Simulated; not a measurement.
# Ta2Te8, PBE: a self-consistent calculation at fixed positions

Program: an electronic-structure code (development build), plane waves with its own PAW datasets. The cell matches entry 1534271 of the Crystallography Open Database, at 1.009 times its volume per atom.

## Input

Lengths are in Å, energies in eV and positions fractional. Keys for the starting density, mixing and convergence are left out.

```yaml
crystal:
  lattice:
    - [6.534112, 0.0, 0.0]
    - [0.0, 6.534112, 0.0]
    - [0.0, 0.0, 6.830022]
  atoms:
    - { symbol: Ta, position: [0.0, 0.0, 0.2245] }
    - { symbol: Ta, position: [0.0, 0.0, 0.7245] }
    - { symbol: Te, position: [0.144, 0.328, 0.0] }
    - { symbol: Te, position: [0.672, 0.144, 0.0] }
    - { symbol: Te, position: [0.856, 0.672, 0.0] }
    - { symbol: Te, position: [0.328, 0.856, 0.0] }
    - { symbol: Te, position: [0.856, 0.328, 0.5] }
    - { symbol: Te, position: [0.328, 0.144, 0.5] }
    - { symbol: Te, position: [0.144, 0.672, 0.5] }
    - { symbol: Te, position: [0.672, 0.856, 0.5] }
kpoints:
  mp_grid: { grid: [3, 3, 3], shift: [0.5, 0.5, 0.5] }
magnetization:
  spin_polarized: false
scf:
  occupations: { method: cold, width: 0.0653 }
  lower_state_search: "off"
hamiltonian:
  pseudopotentials: { kind: paw }
  xc: pbe
basis:
  ecutwfc: 420
```

## Result

- Free energy: -75706.2794 eV per cell, -7570.6279 eV per atom (its zero depends on the PAW datasets)
- Energy extrapolated to zero smearing: -75706.2792 eV per cell
- Valence electrons: 154
- k-points at the start of the run: 6
- Spin: not polarised

Electrons near each atom are the smooth valence density's integral over a sphere (radii in Å: Ta 1.40, Te 1.40). The spheres may overlap, only waves up to 11 Å⁻¹ are summed, and the values aren't ionic charges.

| Atom | Electrons |
|---|---|
| Ta 1 | 11.13 |
| Ta 2 | 11.13 |
| Te 3 | 14.10 |
| Te 4 | 14.10 |
| Te 5 | 14.10 |
| Te 6 | 14.10 |
| Te 7 | 14.10 |
| Te 8 | 14.10 |
| Te 9 | 14.10 |
| Te 10 | 14.10 |

Long-wave Fourier components of the smooth valence density, as its integral over the cell times exp(-iG·r), in electrons:

| h k l | d, Å | Re | Im |
|---|---|---|---|
| 0 1 0 | 6.534 | 30.2 | 0.00 |
| 1 0 0 | 6.534 | 30.2 | 0.00 |
| 1 1 0 | 4.620 | -9.86 | 0.00 |
| 1 -1 0 | 4.620 | -9.86 | 0.00 |
| 0 0 2 | 3.415 | 68.7 | -4.79 |
| 0 2 0 | 3.267 | -17.7 | 0.00 |
| 2 0 0 | 3.267 | -17.7 | 0.00 |
| 0 1 2 | 3.027 | -6.99 | -4.23 |
| 0 1 -2 | 3.027 | -6.99 | 4.23 |
| 1 0 2 | 3.027 | -6.99 | -4.23 |
| 1 0 -2 | 3.027 | -6.99 | 4.23 |
| 1 2 0 | 2.922 | 3.91 | 0.00 |
| 1 -2 0 | 2.922 | 3.91 | 0.00 |
| 2 1 0 | 2.922 | 3.91 | 0.00 |

This state isn't known to be the ground state.
